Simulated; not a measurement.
# TaSe2Pb, PBE: a self-consistent calculation at fixed positions

Program: an electronic-structure code (development build), plane waves with its own PAW datasets. The cell is strained, with displaced atoms. It was generated, and needn't be a real material.

## Input

Lengths are in Å, energies in eV and positions fractional. Keys for the starting density, mixing and convergence are left out.

```yaml
crystal:
  lattice:
    - [3.634517, -0.067416, 0.073878]
    - [-1.875643, 2.944108, -0.056662]
    - [0.200803, -0.061901, 9.111358]
  atoms:
    - { symbol: Ta, position: [0.373702, 0.692678, 0.509939] }
    - { symbol: Se, position: [0.015113, 0.024309, 0.308333] }
    - { symbol: Se, position: [0.063482, 0.957813, 0.710361] }
    - { symbol: Pb, position: [0.9854, 0.10646, 0.012653] }
kpoints:
  mp_grid: { grid: [6, 6, 2], shift: [0.0, 0.0, 0.5] }
magnetization:
  spin_polarized: false
scf:
  occupations: { method: fermi_dirac }
  lower_state_search: "off"
hamiltonian:
  pseudopotentials: { kind: paw }
  xc: pbe
basis:
  ecutwfc: 420
```

## Result

- Free energy: -32778.4207 eV per cell, -8194.6052 eV per atom (its zero depends on the PAW datasets)
- Energy extrapolated to zero smearing: -32778.3910 eV per cell
- Valence electrons: 59
- k-points at the start of the run: 36
- Spin: not polarised

Electrons near each atom are the smooth valence density's integral over a sphere (radii in Å: Ta 1.40, Se 1.40, Pb 1.40). The spheres may overlap, only waves up to 11 Å⁻¹ are summed, and the values aren't ionic charges.

| Atom | Electrons |
|---|---|
| Ta 1 | 11.01 |
| Se 2 | 15.13 |
| Se 3 | 15.12 |
| Pb 4 | 11.99 |

Long-wave Fourier components of the smooth valence density, as the integral over the cell of the density times exp(-iG·r), in electrons:

| h k l | d, Å | Re | Im |
|---|---|---|---|
| 0 0 1 | 9.105 | -8.28 | 0.27 |
| 0 0 2 | 4.552 | -2.15 | -0.24 |
| 1 -1 0 | 3.134 | 22.7 | 5.30 |
| 0 0 3 | 3.035 | 18.3 | -3.65 |
| 1 0 0 | 3.028 | 23.8 | -9.26 |
| 1 -1 1 | 3.003 | 9.25 | -1.77 |
| 1 -1 -1 | 2.925 | -5.03 | 3.08 |
| 0 1 0 | 2.909 | 24.2 | 2.54 |
| 1 0 1 | 2.898 | 8.65 | 5.21 |
| 1 0 -1 | 2.849 | 1.75 | 7.51 |
| 0 1 -1 | 2.781 | 6.09 | -9.38 |
| 0 1 1 | 2.761 | -3.45 | -10.1 |
| 1 -1 2 | 2.635 | -14.0 | 16.7 |
| 1 0 2 | 2.555 | -14.2 | 2.53 |

This state isn't known to be the ground state.
